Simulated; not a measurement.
# Na2V2Ga2, a composed functional: a self-consistent calculation at fixed positions

Program: an electronic-structure code (development build), plane waves with its own PAW datasets. The cell is a known structure type with other elements put in, then strained and with its atoms displaced. It was generated, and needn't be a real material.

## Input

Lengths are in Å, energies in eV and positions fractional. Keys for the starting density, mixing and convergence are left out.

```yaml
crystal:
  lattice:
    - [3.817885, -0.089725, -0.111665]
    - [-1.986647, 3.336225, 0.079402]
    - [-0.261565, 0.063751, 9.103962]
  atoms:
    - { symbol: Na, position: [0.005544, 0.994485, 0.001092] }
    - { symbol: Na, position: [0.003147, 0.002155, 0.500822] }
    - { symbol: V, position: [0.325045, 0.666816, 0.747444] }
    - { symbol: V, position: [0.685, 0.348028, 0.246644] }
    - { symbol: Ga, position: [0.351021, 0.671189, 0.250946] }
    - { symbol: Ga, position: [0.667077, 0.321816, 0.752297] }
kpoints:
  mp_grid: { grid: [6, 6, 2], shift: [0.5, 0.5, 0.0] }
magnetization:
  spin_polarized: false
scf:
  occupations: { method: fermi_dirac }
  lower_state_search: "off"
hamiltonian:
  pseudopotentials: { kind: paw }
  xc: { exchange: r2scan, correlation: pbesol }
basis:
  ecutwfc: 500
```

## Result

- Free energy: -16405.4473 eV per cell, -2734.2412 eV per atom (its zero depends on the PAW datasets)
- Energy extrapolated to zero smearing: -16405.2971 eV per cell
- Valence electrons: 70
- k-points at the start of the run: 36
- Spin: not polarised

Electrons near each atom are the smooth valence density's integral over a sphere (radii in Å: Na 1.40, V 1.40, Ga 1.40). The spheres may overlap, only waves up to 11 Å⁻¹ are summed, and the values aren't ionic charges.

| Atom | Electrons |
|---|---|
| Na 1 | 8.38 |
| Na 2 | 8.38 |
| V 3 | 12.44 |
| V 4 | 12.42 |
| Ga 5 | 12.86 |
| Ga 6 | 12.89 |

Long-wave Fourier components of the smooth valence density, as its integral over the cell times exp(-iG·r), in electrons:

| h k l | d, Å | Re | Im |
|---|---|---|---|
| 0 0 1 | 9.092 | 0.17 | -0.02 |
| 0 0 2 | 4.546 | -27.7 | -0.49 |
| 1 -1 0 | 3.365 | -5.24 | 0.08 |
| 0 1 0 | 3.288 | -4.38 | 0.40 |
| 1 0 0 | 3.232 | -3.99 | 0.44 |
| 1 -1 -1 | 3.216 | -1.87 | 0.71 |
| 0 1 1 | 3.104 | 2.29 | 0.95 |
| 1 -1 1 | 3.099 | 1.72 | -2.38 |
| 1 0 -1 | 3.087 | 0.28 | -0.07 |
| 0 1 -1 | 3.080 | -2.44 | -1.14 |
| 0 0 3 | 3.031 | -0.37 | -0.04 |
| 1 0 1 | 3.005 | -0.40 | 0.72 |
| 1 -1 -2 | 2.782 | 29.8 | -1.02 |
| 1 0 -2 | 2.689 | 28.5 | -0.98 |

This state isn't known to be the ground state.
